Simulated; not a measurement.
# Ba2P6MnW, r2SCAN: a self-consistent calculation at fixed positions

Program: an electronic-structure code (development build), plane waves with its own PAW datasets. The cell is a known structure type with other elements put in, at an estimated volume. It was generated, and needn't be a real material.

## Input

Lengths are in Å, energies in eV and positions fractional. Keys for the starting density, mixing and convergence are left out.

```yaml
crystal:
  lattice:
    - [0.0, 4.639025, 4.639025]
    - [4.639025, 0.0, 4.639025]
    - [4.639025, 4.639025, 0.0]
  atoms:
    - { symbol: Ba, position: [0.25, 0.25, 0.25] }
    - { symbol: Ba, position: [0.75, 0.75, 0.75] }
    - { symbol: P, position: [0.75, 0.25, 0.25] }
    - { symbol: P, position: [0.25, 0.75, 0.25] }
    - { symbol: P, position: [0.25, 0.75, 0.75] }
    - { symbol: P, position: [0.75, 0.25, 0.75] }
    - { symbol: P, position: [0.25, 0.25, 0.75] }
    - { symbol: P, position: [0.75, 0.75, 0.25] }
    - { symbol: Mn, position: [0.0, 0.0, 0.0] }
    - { symbol: W, position: [0.5, 0.5, 0.5] }
kpoints:
  mp_grid: { grid: [4, 4, 4], shift: [0.0, 0.0, 0.0] }
magnetization:
  spin_polarized: false
scf:
  occupations: { method: fermi_dirac, width: 0.0135 }
  lower_state_search: "off"
hamiltonian:
  pseudopotentials: { kind: paw }
  xc: r2scan
total_charge: -1
basis:
  ecutwfc: 500
```

## Result

- Free energy: -30776.4586 eV per cell, -3077.6459 eV per atom (its zero depends on the PAW datasets)
- Energy extrapolated to zero smearing: -30776.4555 eV per cell
- Valence electrons: 80
- k-points at the start of the run: 8
- Spin: not polarised

Electrons near each atom are the smooth valence density's integral over a sphere (radii in Å: Ba 1.40, P 1.39, Mn 1.40, W 1.40). The spheres may overlap, only waves up to 11 Å⁻¹ are summed, and the values aren't ionic charges.

| Atom | Electrons |
|---|---|
| Ba 1 | 7.45 |
| Ba 2 | 7.45 |
| P 3 | 4.73 |
| P 4 | 4.73 |
| P 5 | 4.73 |
| P 6 | 4.73 |
| P 7 | 4.73 |
| P 8 | 4.73 |
| Mn 9 | 15.12 |
| W 10 | 13.05 |

Long-wave Fourier components of the smooth valence density, as its integral over the cell times exp(-iG·r), in electrons:

| h k l | d, Å | Re | Im |
|---|---|---|---|
| 0 0 1 | 5.357 | 1.97 | 0.00 |
| 0 1 0 | 5.357 | 1.97 | 0.00 |
| 1 0 0 | 5.357 | 1.97 | 0.00 |
| 1 1 1 | 5.357 | 1.97 | 0.00 |
| 0 1 1 | 4.639 | 17.6 | 0.00 |
| 1 0 1 | 4.639 | 17.6 | 0.00 |
| 1 1 0 | 4.639 | 17.6 | 0.00 |
| 0 1 -1 | 3.280 | 22.6 | 0.00 |
| 1 0 -1 | 3.280 | 22.6 | 0.00 |
| 1 1 2 | 3.280 | 22.6 | 0.00 |
| 1 2 1 | 3.280 | 22.6 | 0.00 |
| 1 -1 0 | 3.280 | 22.6 | 0.00 |
| 2 1 1 | 3.280 | 22.6 | 0.00 |
| 0 1 2 | 2.797 | 3.27 | 0.00 |

This state isn't known to be the ground state.
